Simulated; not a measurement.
# N2Ga4La2, a composed functional: a self-consistent calculation at fixed positions

Program: an electronic-structure code (development build), plane waves with its own PAW datasets. The cell is a known structure type with other elements put in, then strained and with its atoms displaced. It was generated, and needn't be a real material.

## Input

Lengths are in Å, energies in eV and positions fractional. Keys for the starting density, mixing and convergence are left out.

```yaml
crystal:
  lattice:
    - [4.389635, 0.006649, -0.049937]
    - [2.187197, -5.138898, -0.073488]
    - [0.075398, -0.063928, -6.756151]
  atoms:
    - { symbol: "N", position: [0.798516, 0.41204, 0.76089] }
    - { symbol: "N", position: [0.189662, 0.595544, 0.246536] }
    - { symbol: Ga, position: [0.368476, 0.257978, 0.943789] }
    - { symbol: Ga, position: [0.636527, 0.740328, 0.444525] }
    - { symbol: Ga, position: [0.627451, 0.745223, 0.066756] }
    - { symbol: Ga, position: [0.350401, 0.269202, 0.561353] }
    - { symbol: La, position: [0.069545, 0.82988, 0.74236] }
    - { symbol: La, position: [0.899503, 0.188649, 0.249091] }
kpoints:
  mp_grid: { grid: [5, 4, 3], shift: [0.0, 0.5, 0.0] }
magnetization:
  spin_polarized: false
scf:
  occupations: { method: fermi_dirac }
  lower_state_search: "off"
hamiltonian:
  pseudopotentials: { kind: paw }
  xc:
    exchange: { pbe: { weight: 1.0, kappa: 1.29, mu: 0.1415 } }
    correlation: lyp
basis:
  ecutwfc: 420
```

## Result

- Free energy: -28085.5576 eV per cell, -3510.6947 eV per atom (its zero depends on the PAW datasets)
- Energy extrapolated to zero smearing: -28085.4614 eV per cell
- Valence electrons: 84
- k-points at the start of the run: 30
- Spin: not polarised

Electrons near each atom are the smooth valence density's integral over a sphere (radii in Å: N 1.02, Ga 1.40, La 1.40). The spheres may overlap, only waves up to 11 Å⁻¹ are summed, and the values aren't ionic charges.

| Atom | Electrons |
|---|---|
| N 1 | 4.40 |
| N 2 | 4.40 |
| Ga 3 | 12.00 |
| Ga 4 | 12.01 |
| Ga 5 | 12.00 |
| Ga 6 | 11.98 |
| La 7 | 8.26 |
| La 8 | 8.26 |

Long-wave Fourier components of the smooth valence density, as its integral over the cell times exp(-iG·r), in electrons:

| h k l | d, Å | Re | Im |
|---|---|---|---|
| 0 0 1 | 6.754 | -0.13 | -0.34 |
| 0 1 0 | 5.141 | -3.97 | -0.13 |
| 0 1 1 | 4.129 | 9.32 | -0.61 |
| 0 1 -1 | 4.054 | -8.31 | -1.07 |
| 1 0 0 | 4.041 | -14.4 | 0.41 |
| 1 1 0 | 4.032 | -17.9 | 0.20 |
| 1 1 1 | 3.506 | -7.96 | 0.02 |
| 1 0 1 | 3.489 | 7.63 | 1.04 |
| 1 0 -1 | 3.448 | -9.85 | -0.39 |
| 1 1 -1 | 3.420 | 8.64 | 0.08 |
| 0 0 2 | 3.377 | 11.1 | -1.64 |
| 0 1 2 | 2.848 | 1.74 | -0.42 |
| 0 1 -2 | 2.798 | -0.39 | -0.16 |
| 1 -1 0 | 2.706 | 21.7 | 0.91 |

This state isn't known to be the ground state.
